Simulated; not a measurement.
# LaFeGe3, PBE +U: a self-consistent calculation at fixed positions

Program: an electronic-structure code (development build), plane waves with its own PAW datasets. The cell is strained, with displaced atoms. It was generated, and needn't be a real material.

## Input

Lengths are in Å, energies in eV and positions fractional. Keys for the starting density, mixing and convergence are left out.

```yaml
crystal:
  lattice:
    - [0.016587, 4.401425, 0.006242]
    - [4.408865, 0.016587, -0.118938]
    - [2.348563, 2.201877, -5.019241]
  atoms:
    - { symbol: La, position: [0.917732, 0.985832, 0.054502] }
    - { symbol: Fe, position: [0.627098, 0.694177, 0.710679] }
    - { symbol: Ge, position: [0.443364, 0.350078, 0.107522] }
    - { symbol: Ge, position: [0.833693, 0.21539, 0.417657] }
    - { symbol: Ge, position: [0.164893, 0.667044, 0.513079] }
kpoints:
  mp_grid: { grid: [5, 5, 4], shift: [0.5, 0.0, 0.0] }
magnetization:
  spin_polarized: false
scf:
  occupations: { method: cold, width: 0.014 }
  lower_state_search: "off"
hamiltonian:
  pseudopotentials: { kind: paw }
  xc: pbe
  hubbard:
    projectors: all-electron-ortho-atomic
    sites: [{ species: La, l: f, u_eff: 1.28 }]
basis:
  ecutwfc: 420
```

## Result

- Free energy: -23614.6361 eV per cell, -4722.9272 eV per atom (its zero depends on the PAW datasets)
- Energy extrapolated to zero smearing: -23614.6361 eV per cell
- Valence electrons: 69
- k-points at the start of the run: 51
- Spin: not polarised

Electrons near each atom are the smooth valence density's integral over a sphere (radii in Å: La 1.40, Fe 1.40, Ge 1.40). The spheres may overlap, only waves up to 11 Å⁻¹ are summed, and the values aren't ionic charges.

| Atom | Electrons |
|---|---|
| La 1 | 8.43 |
| Fe 2 | 16.30 |
| Ge 3 | 13.49 |
| Ge 4 | 13.26 |
| Ge 5 | 13.00 |

Eigenvalues of the Hubbard occupation matrices (for one spin):

- La 1 4f: 0.01 0.01 0.01 0.02 0.02 0.02 0.03

Long-wave Fourier components of the smooth valence density, as its integral over the cell times exp(-iG·r), in electrons:

| h k l | d, Å | Re | Im |
|---|---|---|---|
| 0 0 1 | 4.957 | -9.50 | -1.21 |
| 0 1 1 | 4.108 | -18.7 | -13.9 |
| 1 0 0 | 4.027 | -3.22 | 8.70 |
| 1 0 1 | 4.018 | -16.6 | -7.84 |
| 0 1 0 | 3.946 | -8.23 | 2.68 |
| 1 1 1 | 3.125 | 8.44 | -5.79 |
| 1 -1 0 | 3.101 | 5.58 | 7.63 |
| 0 1 2 | 2.715 | 7.83 | 0.25 |
| 1 1 2 | 2.688 | 24.2 | 23.0 |
| 1 -1 -1 | 2.678 | 24.8 | -15.3 |
| 1 0 -1 | 2.647 | -6.29 | 2.78 |
| 1 0 2 | 2.639 | 7.08 | 3.20 |
| 1 1 0 | 2.601 | 13.1 | 5.92 |
| 1 -1 1 | 2.583 | 16.5 | -2.51 |

This state isn't known to be the ground state.
